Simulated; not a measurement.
# Cu2Er2, LDA: a self-consistent calculation at fixed positions

Program: an electronic-structure code (development build), plane waves with its own PAW datasets. The cell is strained, with displaced atoms. It was generated, and needn't be a real material.

## Input

Lengths are in Å, energies in eV and positions fractional. Keys for the starting density, mixing and convergence are left out.

```yaml
crystal:
  lattice:
    - [3.328591, 0.088354, -3.35965]
    - [0.015209, 3.431655, -0.073145]
    - [3.322088, -0.057936, 3.353147]
  atoms:
    - { symbol: Cu, position: [0.028473, 0.99403, 0.970132] }
    - { symbol: Cu, position: [0.502481, 0.067315, 0.514403] }
    - { symbol: Er, position: [0.056028, 0.522345, 0.497962] }
    - { symbol: Er, position: [0.478713, 0.526313, 0.94928] }
kpoints:
  mp_grid: { grid: [4, 5, 4], shift: [0.0, 0.5, 0.0] }
magnetization:
  spin_polarized: false
scf:
  occupations: { method: fermi_dirac }
  lower_state_search: "off"
hamiltonian:
  pseudopotentials: { kind: paw }
  xc: lda
basis:
  ecutwfc: 420
```

## Result

- Free energy: -36835.3625 eV per cell, -9208.8406 eV per atom (its zero depends on the PAW datasets)
- Energy extrapolated to zero smearing: -36834.8412 eV per cell
- Valence electrons: 82
- k-points at the start of the run: 42
- Spin: not polarised

Electrons near each atom are the smooth valence density's integral over a sphere (radii in Å: Cu 1.40, Er 1.40). The spheres may overlap, only waves up to 11 Å⁻¹ are summed, and the values aren't ionic charges.

| Atom | Electrons |
|---|---|
| Cu 1 | 18.58 |
| Cu 2 | 18.64 |
| Er 3 | 20.20 |
| Er 4 | 20.25 |

Long-wave Fourier components of the smooth valence density, as the integral over the cell of the density times exp(-iG·r), in electrons:

| h k l | d, Å | Re | Im |
|---|---|---|---|
| 1 0 0 | 4.727 | -1.23 | -11.5 |
| 0 0 1 | 4.719 | -1.15 | 10.2 |
| 0 1 0 | 3.429 | -1.67 | -0.96 |
| 1 0 -1 | 3.354 | -0.33 | 4.09 |
| 1 0 1 | 3.325 | 1.89 | -3.11 |
| 1 1 0 | 2.825 | 2.86 | 10.2 |
| 0 1 -1 | 2.806 | 2.06 | 6.87 |
| 0 1 1 | 2.743 | 1.51 | 6.16 |
| 1 -1 0 | 2.728 | 0.52 | -1.66 |
| 1 1 -1 | 2.451 | 47.4 | -19.0 |
| 1 1 1 | 2.398 | 46.7 | -8.10 |
| 1 -1 1 | 2.377 | 46.8 | 8.28 |
| 2 0 0 | 2.363 | 45.6 | -9.51 |
| 0 0 2 | 2.360 | 46.2 | 9.89 |

This state isn't known to be the ground state. Spin polarisation was switched off, and a magnetic state may lie much lower.
